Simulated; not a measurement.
# Hf2Pt6, a composed functional: a self-consistent calculation at fixed positions

Program: an electronic-structure code (development build), plane waves with its own PAW datasets. The cell is a known structure type with other elements put in, then strained and with its atoms displaced. It was generated, and needn't be a real material.

## Input

Lengths are in Å, energies in eV and positions fractional. Keys for the starting density, mixing and convergence are left out.

```yaml
crystal:
  lattice:
    - [2.785837, 4.849037, -0.033117]
    - [-3.015653, 4.981721, 0.079213]
    - [-0.095472, 0.02262, 4.593056]
  atoms:
    - { symbol: Hf, position: [0.331697, 0.340055, 0.307332] }
    - { symbol: Hf, position: [0.710049, 0.648643, 0.731471] }
    - { symbol: Pt, position: [0.80859, 0.819958, 0.190629] }
    - { symbol: Pt, position: [0.130508, 0.66253, 0.793539] }
    - { symbol: Pt, position: [0.326457, 0.837009, 0.241742] }
    - { symbol: Pt, position: [0.185412, 0.175351, 0.758473] }
    - { symbol: Pt, position: [0.864731, 0.344832, 0.301012] }
    - { symbol: Pt, position: [0.679814, 0.163157, 0.733472] }
kpoints:
  mp_grid: { grid: [4, 4, 4], shift: [0.0, 0.0, 0.5] }
magnetization:
  spin_polarized: false
scf:
  occupations: { method: fermi_dirac }
  lower_state_search: "off"
hamiltonian:
  pseudopotentials: { kind: paw }
  xc:
    exchange: { pbe: { weight: 1.0, kappa: 0.807, mu: 0.1922 } }
    correlation: pbe
basis:
  ecutwfc: 420
```

## Result

- Free energy: -106252.2617 eV per cell, -13281.5327 eV per atom (its zero depends on the PAW datasets)
- Energy extrapolated to zero smearing: -106252.1991 eV per cell
- Valence electrons: 160
- k-points at the start of the run: 32
- Spin: not polarised

Electrons near each atom are the smooth valence density's integral over a sphere (radii in Å: Hf 1.40, Pt 1.40). The spheres may overlap, only waves up to 11 Å⁻¹ are summed, and the values aren't ionic charges.

| Atom | Electrons |
|---|---|
| Hf 1 | 24.23 |
| Hf 2 | 24.40 |
| Pt 3 | 17.34 |
| Pt 4 | 17.32 |
| Pt 5 | 17.03 |
| Pt 6 | 17.22 |
| Pt 7 | 17.26 |
| Pt 8 | 17.15 |

Long-wave Fourier components of the smooth valence density, as its integral over the cell times exp(-iG·r), in electrons:

| h k l | d, Å | Re | Im |
|---|---|---|---|
| 0 1 0 | 5.093 | -12.6 | -0.32 |
| 1 1 0 | 4.911 | -20.5 | 1.27 |
| 1 0 0 | 4.893 | 1.61 | 2.91 |
| 0 0 1 | 4.590 | -5.48 | 2.33 |
| 0 1 1 | 3.478 | -0.47 | 14.3 |
| 1 0 -1 | 3.398 | 21.8 | -5.28 |
| 1 1 1 | 3.367 | 5.23 | 0.91 |
| 0 1 -1 | 3.345 | 14.7 | 15.4 |
| 1 1 -1 | 3.340 | -4.08 | 6.56 |
| 1 0 1 | 3.299 | -10.6 | 5.69 |
| 1 2 0 | 2.908 | 14.8 | -2.83 |
| 1 -1 0 | 2.897 | 12.0 | -5.85 |
| 2 1 0 | 2.796 | 10.4 | -7.37 |
| 0 2 0 | 2.547 | -38.1 | -0.78 |

This state isn't known to be the ground state.
